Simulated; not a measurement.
# Ge, PBE: a self-consistent calculation at fixed positions

Program: an electronic-structure code (development build), plane waves with its own PAW datasets. The system is an isolated atom, molecule or cluster in a periodic box.

## Input

Lengths are in Å, energies in eV and positions fractional. Keys for the starting density, mixing and convergence are left out.

```yaml
crystal:
  lattice:
    - [11.669152, 0.0, 0.0]
    - [0.0, 10.713889, 0.0]
    - [0.0, 0.0, 9.230325]
  atoms:
    - { symbol: Ge, position: [0.662916, 0.094637, 0.282651] }
kpoints:
  mp_grid: { grid: [1, 1, 1], shift: [0.0, 0.0, 0.0] }
magnetization:
  spin_polarized: false
scf:
  occupations: { method: gaussian, width: 0.035 }
  lower_state_search: "off"
hamiltonian:
  pseudopotentials: { kind: paw }
  xc: pbe
basis:
  ecutwfc: 420
```

## Result

- Free energy: -4290.5240 eV per cell, -4290.5240 eV per atom (its zero depends on the PAW datasets)
- Energy extrapolated to zero smearing: -4290.4970 eV per cell
- Valence electrons: 14
- k-points at the start of the run: 1
- Spin: not polarised

Electrons near each atom are the smooth valence density's integral over a sphere (radii in Å: Ge 1.40). The spheres may overlap, only waves up to 11 Å⁻¹ are summed, and the values aren't ionic charges.

| Atom | Electrons |
|---|---|
| Ge 1 | 12.31 |

Long-wave Fourier components of the smooth valence density, as its integral over the cell times exp(-iG·r), in electrons:

| h k l | d, Å | Re | Im |
|---|---|---|---|
| 1 0 0 | 11.669 | -7.03 | 11.5 |
| 0 1 0 | 10.714 | 11.1 | -7.52 |
| 0 0 1 | 9.230 | -2.70 | -13.0 |
| 1 1 0 | 7.892 | 0.62 | 13.0 |
| 1 -1 0 | 7.892 | -11.8 | 5.40 |
| 1 0 1 | 7.239 | 12.1 | 4.30 |
| 1 0 -1 | 7.239 | -9.37 | -8.77 |
| 0 1 1 | 6.993 | -9.15 | -8.89 |
| 0 1 -1 | 6.993 | 4.84 | 11.8 |
| 1 1 1 | 5.998 | 12.0 | -3.09 |
| 1 1 -1 | 5.998 | -12.2 | -1.94 |
| 1 -1 1 | 5.998 | 7.34 | 9.97 |
| 1 -1 -1 | 5.998 | -2.75 | -12.1 |
| 2 0 0 | 5.835 | -5.64 | -10.9 |

This state isn't known to be the ground state.
